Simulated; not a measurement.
# MgB2, PBE: a self-consistent calculation at fixed positions

Program: an electronic-structure code (development build), plane waves with its own PAW datasets. The cell is strained, with displaced atoms. It was generated, and needn't be a real material.

## Input

Lengths are in Å, energies in eV and positions fractional. Keys for the starting density, mixing and convergence are left out.

```yaml
crystal:
  lattice:
    - [3.165306, -0.087829, 0.001231]
    - [-1.658715, 2.811782, 0.036692]
    - [0.001406, 0.049195, 3.490406]
  atoms:
    - { symbol: Mg, position: [0.972739, 0.013536, 0.992277] }
    - { symbol: B, position: [0.334581, 0.665362, 0.4937] }
    - { symbol: B, position: [0.664834, 0.34545, 0.500526] }
kpoints:
  mp_grid: { grid: [7, 6, 5], shift: [0.0, 0.0, 0.5] }
magnetization:
  spin_polarized: false
scf:
  occupations: { method: fermi_dirac }
  lower_state_search: "off"
hamiltonian:
  pseudopotentials: { kind: paw }
  xc: pbe
basis:
  ecutwfc: 420
```

## Result

- Free energy: -2235.8415 eV per cell, -745.2805 eV per atom (its zero depends on the PAW datasets)
- Energy extrapolated to zero smearing: -2235.8261 eV per cell
- Valence electrons: 16
- k-points at the start of the run: 106
- Spin: not polarised

Electrons near each atom are the smooth valence density's integral over a sphere (radii in Å: Mg 1.40, B 1.15). The spheres may overlap, only waves up to 11 Å⁻¹ are summed, and the values aren't ionic charges.

| Atom | Electrons |
|---|---|
| Mg 1 | 9.25 |
| B 2 | 3.04 |
| B 3 | 3.03 |

Long-wave Fourier components of the smooth valence density, as its integral over the cell times exp(-iG·r), in electrons:

| h k l | d, Å | Re | Im |
|---|---|---|---|
| 0 0 1 | 3.489 | 4.05 | 0.31 |
| 1 -1 0 | 2.812 | 5.52 | 1.72 |
| 0 1 0 | 2.764 | 5.48 | -0.54 |
| 1 0 0 | 2.681 | 5.47 | 1.15 |
| 1 -1 -1 | 2.203 | 6.57 | 1.27 |
| 0 1 1 | 2.196 | 6.86 | -0.24 |
| 1 -1 1 | 2.176 | 6.41 | 1.85 |
| 1 0 1 | 2.142 | 6.46 | 1.32 |
| 0 1 -1 | 2.138 | 6.59 | -0.83 |
| 1 0 -1 | 2.111 | 6.51 | 0.72 |
| 0 0 2 | 1.745 | 5.75 | 0.52 |
| 1 -2 0 | 1.632 | 4.82 | 1.67 |
| 2 -1 0 | 1.581 | 4.43 | 2.00 |
| 1 1 0 | 1.555 | 4.79 | 0.41 |

This state isn't known to be the ground state.
